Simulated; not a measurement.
# Rh4La2, RPBE +U: a self-consistent calculation at fixed positions

Program: an electronic-structure code (development build), plane waves with its own PAW datasets. The cell is a known structure type with other elements put in, at an estimated volume. It was generated, and needn't be a real material.

## Input

Lengths are in Å, energies in eV and positions fractional. Keys for the starting density, mixing and convergence are left out.

```yaml
crystal:
  lattice:
    - [0.0, 3.88209261, 3.88209261]
    - [3.88209261, 0.0, 3.88209261]
    - [3.88209261, 3.88209261, 0.0]
  atoms:
    - { symbol: Rh, position: [0.625, 0.625, 0.625] }
    - { symbol: Rh, position: [0.125, 0.625, 0.625] }
    - { symbol: Rh, position: [0.625, 0.625, 0.125] }
    - { symbol: Rh, position: [0.625, 0.125, 0.625] }
    - { symbol: La, position: [0.0, 0.0, 0.0] }
    - { symbol: La, position: [0.25, 0.25, 0.25] }
kpoints:
  mp_grid: { grid: [4, 4, 4], shift: [0.0, 0.0, 0.0] }
magnetization:
  spin_polarized: false
scf:
  occupations: { method: fermi_dirac, width: 0.0541 }
  lower_state_search: "off"
hamiltonian:
  pseudopotentials: { kind: paw }
  xc: rpbe
  hubbard: { projectors: atomic, sites: [{ species: Rh, l: d, u_eff: 0.79 }] }
basis:
  ecutwfc: 420
```

## Result

- Free energy: -38163.3534 eV per cell, -6360.5589 eV per atom (its zero depends on the PAW datasets)
- Energy extrapolated to zero smearing: -38163.3311 eV per cell
- Valence electrons: 90
- k-points at the start of the run: 8
- Spin: not polarised

Electrons near each atom are the smooth valence density's integral over a sphere (radii in Å: Rh 1.40, La 1.40). The spheres may overlap, only waves up to 11 Å⁻¹ are summed, and the values aren't ionic charges.

| Atom | Electrons |
|---|---|
| Rh 1 | 16.28 |
| Rh 2 | 16.28 |
| Rh 3 | 16.28 |
| Rh 4 | 16.28 |
| La 5 | 8.32 |
| La 6 | 8.32 |

Eigenvalues of the Hubbard occupation matrices (for one spin):

- Rh 1 4d: 0.84 0.84 0.90 0.93 0.93
- Rh 2 4d: 0.84 0.84 0.90 0.93 0.93
- Rh 3 4d: 0.84 0.84 0.90 0.93 0.93
- Rh 4 4d: 0.84 0.84 0.90 0.93 0.93

Long-wave Fourier components of the smooth valence density, as its integral over the cell times exp(-iG·r), in electrons:

| h k l | d, Å | Re | Im |
|---|---|---|---|
| 0 0 1 | 4.483 | -12.7 | 12.7 |
| 0 1 0 | 4.483 | -12.7 | 12.7 |
| 1 0 0 | 4.483 | -12.7 | 12.7 |
| 1 1 1 | 4.483 | -12.7 | -12.7 |
| 0 1 -1 | 2.745 | 6.65 | 0.00 |
| 1 0 -1 | 2.745 | 6.65 | 0.00 |
| 1 1 2 | 2.745 | 6.65 | 0.00 |
| 1 2 1 | 2.745 | 6.65 | 0.00 |
| 1 -1 0 | 2.745 | 6.65 | 0.00 |
| 2 1 1 | 2.745 | 6.65 | 0.00 |
| 1 1 -1 | 2.341 | 14.1 | -14.1 |
| 1 2 0 | 2.341 | 14.1 | 14.1 |
| 2 1 0 | 2.341 | 14.1 | 14.1 |
| 2 2 1 | 2.341 | 14.1 | -14.1 |

This state isn't known to be the ground state.
